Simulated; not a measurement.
# Rh2Mn2, LDA with spin-orbit coupling: a self-consistent calculation at fixed positions

Program: an electronic-structure code (development build), plane waves with its own PAW datasets. The cell is a known structure type with other elements put in, at an estimated volume, with no exact symmetry. It was generated, and needn't be a real material.

## Input

Lengths are in Å, energies in eV and positions fractional. Keys for the starting density, mixing and convergence are left out.

```yaml
crystal:
  lattice:
    - [6.064266, -0.161662, 0.035126]
    - [-0.080831, 3.100274, 0.073111]
    - [0.017563, 0.073111, 2.978006]
  atoms:
    - { symbol: Rh, position: [0.012005, 0.064472, 0.998081] }
    - { symbol: Mn, position: [0.288377, 0.5776, 0.582593], spin: 4.28, spin_axis: [0.0, 0.0, 1.0] }
    - { symbol: Rh, position: [0.512005, 0.064472, 0.998081] }
    - { symbol: Mn, position: [0.788377, 0.5776, 0.582593], spin: 4.28, spin_axis: [0.82313, 0.0, -0.56786] }
kpoints:
  mp_grid: { grid: [3, 6, 6], shift: [0.0, 0.0, 0.0] }
magnetization:
  noncollinear: true
  spin_orbit: true
scf:
  occupations: { method: gaussian, width: 0.0584 }
hamiltonian:
  pseudopotentials: { kind: paw_fr }
  xc: lda
basis:
  ecutwfc: 420
```

## Result

The moments were held by a constraint that the input above leaves out: spin_locking {"lock_directions": true}.

- Free energy: -20242.6001 eV per cell, -5060.6500 eV per atom (its zero depends on the PAW datasets)
- Energy extrapolated to zero smearing: -20242.5960 eV per cell
- Valence electrons: 64
- k-points at the start of the run: 108
- Spin: spinor wavefunctions
- Total spin moment of the cell: about (3.3, 0.0, 1.7) μB

Electrons near each atom are the smooth valence density's integral over a sphere (radii in Å: Rh 1.40, Mn 1.40). The spheres may overlap, only waves up to 11 Å⁻¹ are summed, and the values aren't ionic charges. The spin moments are the program's own, under a smooth weight round each atom that overlaps its neighbours', so an atom can show some of a neighbour's spin and they needn't add up to the total.

| Atom | Electrons | Spin moment (x, y, z), μB |
|---|---|---|
| Rh 1 | 16.40 | 0.29, 0.00, 0.10 |
| Mn 2 | 14.66 | 0.01, 0.00, 3.03 |
| Rh 3 | 16.40 | 0.24, 0.00, 0.18 |
| Mn 4 | 14.66 | 2.50, 0.00, -1.71 |

Long-wave Fourier components of the smooth valence density, as its integral over the cell times exp(-iG·r), in electrons:

| h k l | d, Å | Re | Im |
|---|---|---|---|
| 0 1 0 | 3.094 | 1.48 | 1.27 |
| 2 0 0 | 3.029 | 2.83 | 6.49 |
| 0 0 1 | 2.975 | 3.33 | 10.6 |
| 2 -1 0 | 2.224 | 31.5 | 3.97 |
| 0 1 1 | 2.199 | 22.8 | -19.7 |
| 2 0 1 | 2.137 | 23.1 | -15.4 |
| 2 1 0 | 2.109 | 21.1 | -20.5 |
| 2 0 -1 | 2.108 | 29.9 | -1.75 |
| 0 1 -1 | 2.094 | 28.6 | -5.26 |
| 2 -1 -1 | 1.803 | -0.77 | -4.03 |
| 2 -1 1 | 1.761 | -1.04 | 9.18 |
| 2 1 1 | 1.756 | 8.00 | 7.40 |
| 2 1 -1 | 1.687 | -2.82 | 0.10 |
| 0 2 0 | 1.547 | 11.7 | -14.9 |
